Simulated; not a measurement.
# CuTe, r2SCAN: a self-consistent calculation at fixed positions

Program: an electronic-structure code (development build), plane waves with its own PAW datasets. The cell is a known structure type with other elements put in, at an estimated volume. It was generated, and needn't be a real material.

## Input

Lengths are in Å, energies in eV and positions fractional. Keys for the starting density, mixing and convergence are left out.

```yaml
crystal:
  lattice:
    - [0.0, 3.0645976, 3.0645976]
    - [3.0645976, 0.0, 3.0645976]
    - [3.0645976, 3.0645976, 0.0]
  atoms:
    - { symbol: Cu, position: [0.0, 0.0, 0.0], spin: 1.0 }
    - { symbol: Te, position: [0.25, 0.25, 0.25] }
kpoints:
  mp_grid: { grid: [5, 5, 5], shift: [0.0, 0.0, 0.0] }
magnetization:
  spin_polarized: true
scf:
  occupations: { method: gaussian, width: 0.099 }
hamiltonian:
  pseudopotentials: { kind: paw }
  xc: r2scan
basis:
  ecutwfc: 500
```

## Result

- Free energy: -13626.0430 eV per cell, -6813.0215 eV per atom (its zero depends on the PAW datasets)
- Energy extrapolated to zero smearing: -13626.0399 eV per cell
- Valence electrons: 35
- k-points at the start of the run: 10
- Spin: collinear, with every site's spin moment under 0.01 μB

Electrons near each atom are the smooth valence density's integral over a sphere (radii in Å: Cu 1.40, Te 1.40). The spheres may overlap, only waves up to 11 Å⁻¹ are summed, and the values aren't ionic charges.

| Atom | Electrons |
|---|---|
| Cu 1 | 18.36 |
| Te 2 | 14.11 |

Long-wave Fourier components of the smooth valence density, as its integral over the cell times exp(-iG·r), in electrons:

| h k l | d, Å | Re | Im |
|---|---|---|---|
| 0 0 1 | 3.539 | 15.5 | -10.6 |
| 0 1 0 | 3.539 | 15.5 | -10.6 |
| 1 0 0 | 3.539 | 15.5 | -10.6 |
| 1 1 1 | 3.539 | 15.5 | 10.6 |
| 0 1 1 | 3.065 | 5.15 | 0.00 |
| 1 0 1 | 3.065 | 5.15 | 0.00 |
| 1 1 0 | 3.065 | 5.15 | 0.00 |
| 0 1 -1 | 2.167 | 18.7 | 0.00 |
| 1 0 -1 | 2.167 | 18.7 | 0.00 |
| 1 1 2 | 2.167 | 18.7 | 0.00 |
| 1 2 1 | 2.167 | 18.7 | 0.00 |
| 1 -1 0 | 2.167 | 18.7 | 0.00 |
| 2 1 1 | 2.167 | 18.7 | 0.00 |
| 0 2 1 | 1.848 | 10.7 | 5.33 |

This state isn't known to be the ground state.
